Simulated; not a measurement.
# KPt, a composed functional: a self-consistent calculation at fixed positions

Program: an electronic-structure code (development build), plane waves with its own PAW datasets. The cell is a known structure type with other elements put in, then strained and with its atoms displaced. It was generated, and needn't be a real material.

## Input

Lengths are in Å, energies in eV and positions fractional. Keys for the starting density, mixing and convergence are left out.

```yaml
crystal:
  lattice:
    - [3.610429, -0.062877, 0.13721]
    - [-0.062877, 3.616209, 0.084138]
    - [0.13721, 0.084138, 3.762851]
  atoms:
    - { symbol: K, position: [0.004509, 0.021689, 0.981864] }
    - { symbol: Pt, position: [0.523243, 0.486727, 0.505215] }
kpoints:
  mp_grid: { grid: [5, 5, 5], shift: [0.0, 0.0, 0.5] }
magnetization:
  spin_polarized: false
scf:
  occupations: { method: fermi_dirac }
  lower_state_search: "off"
hamiltonian:
  pseudopotentials: { kind: paw }
  xc: { exchange: { b88: 0.12, rpbe: 0.88 }, correlation: pbe }
basis:
  ecutwfc: 420
```

## Result

- Free energy: -14080.7275 eV per cell, -7040.3638 eV per atom (its zero depends on the PAW datasets)
- Energy extrapolated to zero smearing: -14080.6973 eV per cell
- Valence electrons: 27
- k-points at the start of the run: 63
- Spin: not polarised

Electrons near each atom are the smooth valence density's integral over a sphere (radii in Å: K 1.40, Pt 1.40). The spheres may overlap, only waves up to 11 Å⁻¹ are summed, and the values aren't ionic charges.

| Atom | Electrons |
|---|---|
| K 1 | 7.98 |
| Pt 2 | 16.75 |

Long-wave Fourier components of the smooth valence density, as its integral over the cell times exp(-iG·r), in electrons:

| h k l | d, Å | Re | Im |
|---|---|---|---|
| 0 0 1 | 3.752 | -7.00 | 1.11 |
| 0 1 0 | 3.612 | -6.82 | -1.85 |
| 1 0 0 | 3.601 | -6.66 | 1.68 |
| 1 0 1 | 2.702 | 14.2 | -1.37 |
| 0 1 1 | 2.666 | 14.1 | 0.39 |
| 1 -1 0 | 2.599 | 13.5 | -1.68 |
| 0 1 -1 | 2.542 | 13.2 | 0.02 |
| 1 0 -1 | 2.505 | 13.0 | -1.60 |
| 1 1 0 | 2.504 | 13.1 | -1.24 |
| 1 1 1 | 2.170 | -3.91 | 0.53 |
| 1 -1 1 | 2.157 | -3.73 | 2.64 |
| 1 -1 -1 | 2.116 | -3.65 | 1.36 |
| 1 1 -1 | 2.005 | -3.57 | -0.63 |
| 0 0 2 | 1.876 | 8.19 | 0.21 |

This state isn't known to be the ground state.
